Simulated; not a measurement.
# CH4, a composed functional: a self-consistent calculation at fixed positions

Program: an electronic-structure code (development build), plane waves with its own PAW datasets. The system is an isolated atom, molecule or cluster in a periodic box.

## Input

Lengths are in Å, energies in eV and positions fractional. Keys for the starting density, mixing and convergence are left out.

```yaml
crystal:
  lattice:
    - [11.504543, 0.0, 0.0]
    - [0.0, 11.393305, 0.0]
    - [0.0, 0.0, 11.48903]
  atoms:
    - { symbol: C, position: [0.522676217, 0.519290937, 0.506409546], spin: 1.0 }
    - { symbol: H, position: [0.43254473, 0.506099709, 0.527120967] }
    - { symbol: H, position: [0.526824044, 0.566551919, 0.426535736] }
    - { symbol: H, position: [0.559432137, 0.433448081, 0.495200275] }
    - { symbol: H, position: [0.56745527, 0.561581955, 0.573464264] }
kpoints:
  mp_grid: { grid: [1, 1, 1], shift: [0.0, 0.0, 0.0] }
magnetization:
  spin_polarized: true
scf:
  occupations: { method: gaussian, width: 0.1139 }
hamiltonian:
  pseudopotentials: { kind: paw }
  xc:
    exchange: { pbe: { weight: 1.0, kappa: 1.237, mu: 0.2773 } }
    correlation: pbe
basis:
  ecutwfc: 420
total_charge: 1
```

## Result

- Free energy: -308.9633 eV per cell, -61.7927 eV per atom (its zero depends on the PAW datasets)
- Energy extrapolated to zero smearing: -308.9633 eV per cell
- Valence electrons: 7
- k-points at the start of the run: 1
- Spin: collinear
- Total spin moment of the cell: about 1.0 μB

Electrons near each atom are the smooth valence density's integral over a sphere (radii in Å: C 1.06, H 0.66). The spheres may overlap, only waves up to 11 Å⁻¹ are summed, and the values aren't ionic charges. The spin moments are the program's own, from other spheres that don't overlap.

| Atom | Electrons | Spin moment, μB |
|---|---|---|
| C 1 | 4.50 | 0.11 |
| H 2 | 0.77 | 0.11 |
| H 3 | 0.84 | 0.04 |
| H 4 | 0.78 | 0.10 |
| H 5 | 0.88 | 0.03 |

Long-wave Fourier components of the smooth valence density, as its integral over the cell times exp(-iG·r), in electrons:

| h k l | d, Å | Re | Im |
|---|---|---|---|
| 1 0 0 | 11.505 | -6.58 | 0.96 |
| 0 0 1 | 11.489 | -6.64 | 0.26 |
| 0 1 0 | 11.393 | -6.58 | 0.80 |
| 1 0 1 | 8.130 | 6.16 | -1.11 |
| 1 0 -1 | 8.130 | 6.31 | -0.68 |
| 1 1 0 | 8.095 | 6.06 | -1.63 |
| 1 -1 0 | 8.095 | 6.31 | -0.12 |
| 0 1 1 | 8.090 | 6.24 | -0.97 |
| 0 1 -1 | 8.090 | 6.25 | -0.47 |
| 1 1 1 | 6.618 | -5.70 | 1.68 |
| 1 1 -1 | 6.618 | -5.83 | 1.31 |
| 1 -1 1 | 6.618 | -5.91 | 0.38 |
| 1 -1 -1 | 6.618 | -6.05 | -0.11 |
| 2 0 0 | 5.752 | 5.44 | -1.69 |

This state isn't known to be the ground state.
